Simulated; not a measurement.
# Ca2Sn5, PBE: a self-consistent calculation at fixed positions

Program: an electronic-structure code (development build), plane waves with its own PAW datasets. The cell is a crystal's, with a point defect. It was generated, and needn't be a real material.

## Input

Lengths are in Å, energies in eV and positions fractional. Keys for the starting density, mixing and convergence are left out.

```yaml
crystal:
  lattice:
    - [9.444626, -0.019742, -0.123202]
    - [-0.009871, 4.658368, -0.025575]
    - [-0.061601, -0.025575, 4.81118]
  atoms:
    - { symbol: Ca, position: [0.004484, 0.990895, 0.025941] }
    - { symbol: Ca, position: [0.496403, 0.974812, 0.990551] }
    - { symbol: Sn, position: [0.004862, 0.485112, 0.48194] }
    - { symbol: Sn, position: [0.251885, 0.067025, 0.480003] }
    - { symbol: Sn, position: [0.777743, 0.057622, 0.534378] }
    - { symbol: Sn, position: [0.256013, 0.476543, 0.023769] }
    - { symbol: Sn, position: [0.756313, 0.514493, 0.010405] }
kpoints:
  mp_grid: { grid: [2, 4, 4], shift: [0.0, 0.0, 0.5] }
magnetization:
  spin_polarized: false
scf:
  occupations: { method: fermi_dirac }
  lower_state_search: "off"
hamiltonian:
  pseudopotentials: { kind: paw }
  xc: pbe
basis:
  ecutwfc: 420
```

## Result

- Free energy: -33756.8282 eV per cell, -4822.4040 eV per atom (its zero depends on the PAW datasets)
- Energy extrapolated to zero smearing: -33756.7717 eV per cell
- Valence electrons: 90
- k-points at the start of the run: 16
- Spin: not polarised

Electrons near each atom are the smooth valence density's integral over a sphere (radii in Å: Ca 1.40, Sn 1.40). The spheres may overlap, only waves up to 11 Å⁻¹ are summed, and the values aren't ionic charges.

| Atom | Electrons |
|---|---|
| Ca 1 | 8.53 |
| Ca 2 | 8.37 |
| Sn 3 | 12.23 |
| Sn 4 | 12.22 |
| Sn 5 | 12.21 |
| Sn 6 | 12.23 |
| Sn 7 | 12.18 |

Long-wave Fourier components of the smooth valence density, as its integral over the cell times exp(-iG·r), in electrons:

| h k l | d, Å | Re | Im |
|---|---|---|---|
| 1 0 0 | 9.442 | 15.3 | -1.07 |
| 0 0 1 | 4.810 | 4.28 | -3.42 |
| 2 0 0 | 4.721 | -17.1 | 4.94 |
| 0 1 0 | 4.658 | 2.48 | -8.29 |
| 1 0 -1 | 4.331 | -7.53 | 2.69 |
| 1 0 1 | 4.242 | -16.3 | -1.96 |
| 1 -1 0 | 4.185 | -5.47 | 2.07 |
| 1 1 0 | 4.170 | -11.5 | -2.12 |
| 2 0 -1 | 3.414 | 3.19 | -0.89 |
| 0 1 -1 | 3.365 | -13.0 | 5.34 |
| 0 1 1 | 3.328 | -13.0 | 11.3 |
| 2 0 1 | 3.326 | 1.85 | -1.73 |
| 2 -1 0 | 3.323 | 3.60 | -5.31 |
| 2 1 0 | 3.308 | 5.82 | 9.60 |

This state isn't known to be the ground state.
